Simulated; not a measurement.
# Os2Sb4, PBE: a self-consistent calculation at fixed positions

Program: an electronic-structure code (development build), plane waves with its own PAW datasets. The cell is strained, with displaced atoms. It was generated, and needn't be a real material.

## Input

Lengths are in Å, energies in eV and positions fractional. Keys for the starting density, mixing and convergence are left out.

```yaml
crystal:
  lattice:
    - [6.038197, 0.033363, -0.009654]
    - [0.037553, 6.812456, 0.014755]
    - [-0.005218, 0.007084, 3.273061]
  atoms:
    - { symbol: Os, position: [1.0e-05, 0.003643, 0.993102] }
    - { symbol: Os, position: [0.497737, 0.498678, 0.536077] }
    - { symbol: Sb, position: [0.206176, 0.333484, 0.004665] }
    - { symbol: Sb, position: [0.811886, 0.671356, 0.976478] }
    - { symbol: Sb, position: [0.694897, 0.151495, 0.54356] }
    - { symbol: Sb, position: [0.324455, 0.857039, 0.568485] }
kpoints:
  mp_grid: { grid: [3, 3, 6], shift: [0.0, 0.5, 0.5] }
magnetization:
  spin_polarized: false
scf:
  occupations: { method: fermi_dirac }
  lower_state_search: "off"
hamiltonian:
  pseudopotentials: { kind: paw }
  xc: pbe
basis:
  ecutwfc: 420
```

## Result

- Free energy: -48706.2638 eV per cell, -8117.7106 eV per atom (its zero depends on the PAW datasets)
- Energy extrapolated to zero smearing: -48706.2460 eV per cell
- Valence electrons: 92
- k-points at the start of the run: 27
- Spin: not polarised

Electrons near each atom are the smooth valence density's integral over a sphere (radii in Å: Os 1.40, Sb 1.40). The spheres may overlap, only waves up to 11 Å⁻¹ are summed, and the values aren't ionic charges.

| Atom | Electrons |
|---|---|
| Os 1 | 15.02 |
| Os 2 | 14.89 |
| Sb 3 | 13.23 |
| Sb 4 | 13.18 |
| Sb 5 | 13.24 |
| Sb 6 | 13.19 |

Long-wave Fourier components of the smooth valence density, as its integral over the cell times exp(-iG·r), in electrons:

| h k l | d, Å | Re | Im |
|---|---|---|---|
| 0 1 0 | 6.812 | 2.97 | -0.68 |
| 1 0 0 | 6.038 | -1.76 | -0.06 |
| 1 1 0 | 4.543 | 13.5 | 0.65 |
| 1 -1 0 | 4.494 | 17.5 | 0.49 |
| 0 2 0 | 3.406 | 4.94 | 0.31 |
| 0 0 1 | 3.273 | 1.37 | 10.3 |
| 2 0 0 | 3.019 | -7.75 | 3.34 |
| 1 2 0 | 2.981 | 28.3 | -3.66 |
| 0 1 1 | 2.955 | -2.87 | 2.11 |
| 1 -2 0 | 2.953 | -30.4 | 1.00 |
| 0 1 -1 | 2.945 | 1.61 | -0.99 |
| 1 0 -1 | 2.881 | 29.6 | 2.51 |
| 1 0 1 | 2.874 | 28.8 | -4.64 |
| 2 1 0 | 2.771 | -18.7 | 2.25 |

This state isn't known to be the ground state.
